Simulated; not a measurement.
# In4Au4, a composed functional: a self-consistent calculation at fixed positions

Program: an electronic-structure code (development build), plane waves with its own PAW datasets. The cell is a slab in vacuum. It was generated, and needn't be a real material.

## Input

Lengths are in Å, energies in eV and positions fractional. Keys for the starting density, mixing and convergence are left out.

```yaml
crystal:
  lattice:
    - [4.148976, 0.0, 0.0]
    - [2.159961, 5.567735, 0.0]
    - [0.0, 0.0, 20.057658]
  atoms:
    - { symbol: In, position: [0.399668, 0.200757, 0.052896] }
    - { symbol: In, position: [0.392398, 0.197003, 0.259919] }
    - { symbol: In, position: [0.592762, 0.799567, 0.160073] }
    - { symbol: In, position: [0.579971, 0.8078, 0.365754] }
    - { symbol: Au, position: [0.127245, 0.729206, 0.046648] }
    - { symbol: Au, position: [0.119279, 0.711356, 0.258619] }
    - { symbol: Au, position: [0.845823, 0.280408, 0.161368] }
    - { symbol: Au, position: [0.85601, 0.298664, 0.368763] }
kpoints:
  mp_grid: { grid: [5, 3, 1], shift: [0.5, 0.5, 0.0] }
magnetization:
  spin_polarized: false
scf:
  occupations: { method: fermi_dirac, width: 0.0855 }
  lower_state_search: "off"
hamiltonian:
  pseudopotentials: { kind: paw }
  xc: { exchange: slater, correlation: pbe }
basis:
  ecutwfc: 420
```

## Result

- Free energy: -72688.1798 eV per cell, -9086.0225 eV per atom (its zero depends on the PAW datasets)
- Energy extrapolated to zero smearing: -72688.1117 eV per cell
- Valence electrons: 128
- k-points at the start of the run: 8
- Spin: not polarised

Electrons near each atom are the smooth valence density's integral over a sphere (radii in Å: In 1.40, Au 1.40). The spheres may overlap, only waves up to 11 Å⁻¹ are summed, and the values aren't ionic charges.

| Atom | Electrons |
|---|---|
| In 1 | 11.25 |
| In 2 | 11.37 |
| In 3 | 11.35 |
| In 4 | 11.28 |
| Au 5 | 17.61 |
| Au 6 | 17.70 |
| Au 7 | 17.70 |
| Au 8 | 17.63 |

Long-wave Fourier components of the smooth valence density, as its integral over the cell times exp(-iG·r), in electrons:

| h k l | d, Å | Re | Im |
|---|---|---|---|
| 0 0 1 | 20.058 | 23.8 | -91.2 |
| 0 0 2 | 10.029 | -21.5 | -11.2 |
| 0 0 3 | 6.686 | 16.4 | -14.9 |
| 0 1 0 | 5.568 | -0.30 | 0.33 |
| 0 1 1 | 5.365 | 0.04 | 7.26 |
| 0 1 -1 | 5.365 | 3.85 | 5.98 |
| 0 0 4 | 5.014 | -7.90 | -15.0 |
| 0 1 2 | 4.868 | 3.68 | 0.42 |
| 0 1 -2 | 4.868 | -1.56 | 4.56 |
| 0 1 3 | 4.279 | -6.07 | 6.09 |
| 0 1 -3 | 4.279 | 5.08 | 7.37 |
| 0 0 5 | 4.011 | 14.1 | -3.78 |
| 1 1 0 | 3.907 | 4.40 | 0.32 |
| 1 0 0 | 3.868 | 6.89 | 1.33 |

This state isn't known to be the ground state.
